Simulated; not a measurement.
# TiSe2, a composed functional: a self-consistent calculation at fixed positions

Program: an electronic-structure code (development build), plane waves with its own PAW datasets. The cell is a known structure type with other elements put in, then strained and with its atoms displaced. It was generated, and needn't be a real material.

## Input

Lengths are in Å, energies in eV and positions fractional. Keys for the starting density, mixing and convergence are left out.

```yaml
crystal:
  lattice:
    - [3.309564, -0.01921, -0.016592]
    - [-1.671419, 2.895112, 0.010435]
    - [-1.692323, 0.976204, 6.468233]
  atoms:
    - { symbol: Ti, position: [0.004885, 0.009533, 0.99786], spin: 1.0 }
    - { symbol: Se, position: [0.750111, 0.258567, 0.247236], spin: 0.0 }
    - { symbol: Se, position: [0.258948, 0.718254, 0.765717], spin: 0.0 }
kpoints:
  mp_grid: { grid: [4, 4, 2], shift: [0, 0, 0] }
magnetization:
  spin_polarized: true
scf:
  occupations: { method: gaussian, width: 0.0791 }
hamiltonian:
  pseudopotentials: { kind: paw }
  xc:
    exchange: pbe
    correlation: pbe
    exx: { coeff: 0.213, omega: 0.125 }
basis:
  ecutwfc: 420
```

## Result

The hybrid ran on the mesh above. Its free energy and density were then corrected to a 6×6×3 mesh, by adding the change that a PBE run showed between the two meshes.

- Free energy: -13443.0106 eV per cell, -4481.0035 eV per atom (its zero depends on the PAW datasets)
- Valence electrons: 44
- k-points at the start of the run: 20
- Spin: collinear, with every site's spin moment under 0.01 μB

Electrons near each atom are the smooth valence density's integral over a sphere (radii in Å: Ti 1.40, Se 1.40). The spheres may overlap, only waves up to 11 Å⁻¹ are summed, and the values aren't ionic charges.

| Atom | Electrons |
|---|---|
| Ti 1 | 11.29 |
| Se 2 | 15.17 |
| Se 3 | 15.27 |

Long-wave Fourier components of the smooth valence density, as its integral over the cell times exp(-iG·r), in electrons:

| h k l | d, Å | Re | Im |
|---|---|---|---|
| 0 0 1 | 6.459 | 12.2 | 0.06 |
| 0 0 2 | 3.229 | -14.9 | 2.05 |
| 1 -1 -1 | 2.858 | 8.98 | 0.01 |
| 0 1 0 | 2.853 | 4.26 | -0.62 |
| 1 0 0 | 2.823 | 6.28 | -0.21 |
| 0 1 1 | 2.766 | -13.9 | -0.98 |
| 1 -1 0 | 2.758 | -13.5 | 2.27 |
| 1 0 -1 | 2.746 | -13.8 | -0.55 |
| 1 -1 -2 | 2.489 | 25.1 | -0.36 |
| 0 1 -1 | 2.477 | 24.5 | 1.68 |
| 1 0 1 | 2.452 | 24.6 | -1.40 |
| 0 1 2 | 2.316 | 5.76 | -0.21 |
| 1 0 -2 | 2.308 | 3.99 | -0.41 |
| 1 -1 1 | 2.304 | 1.82 | 0.78 |

This state isn't known to be the ground state.
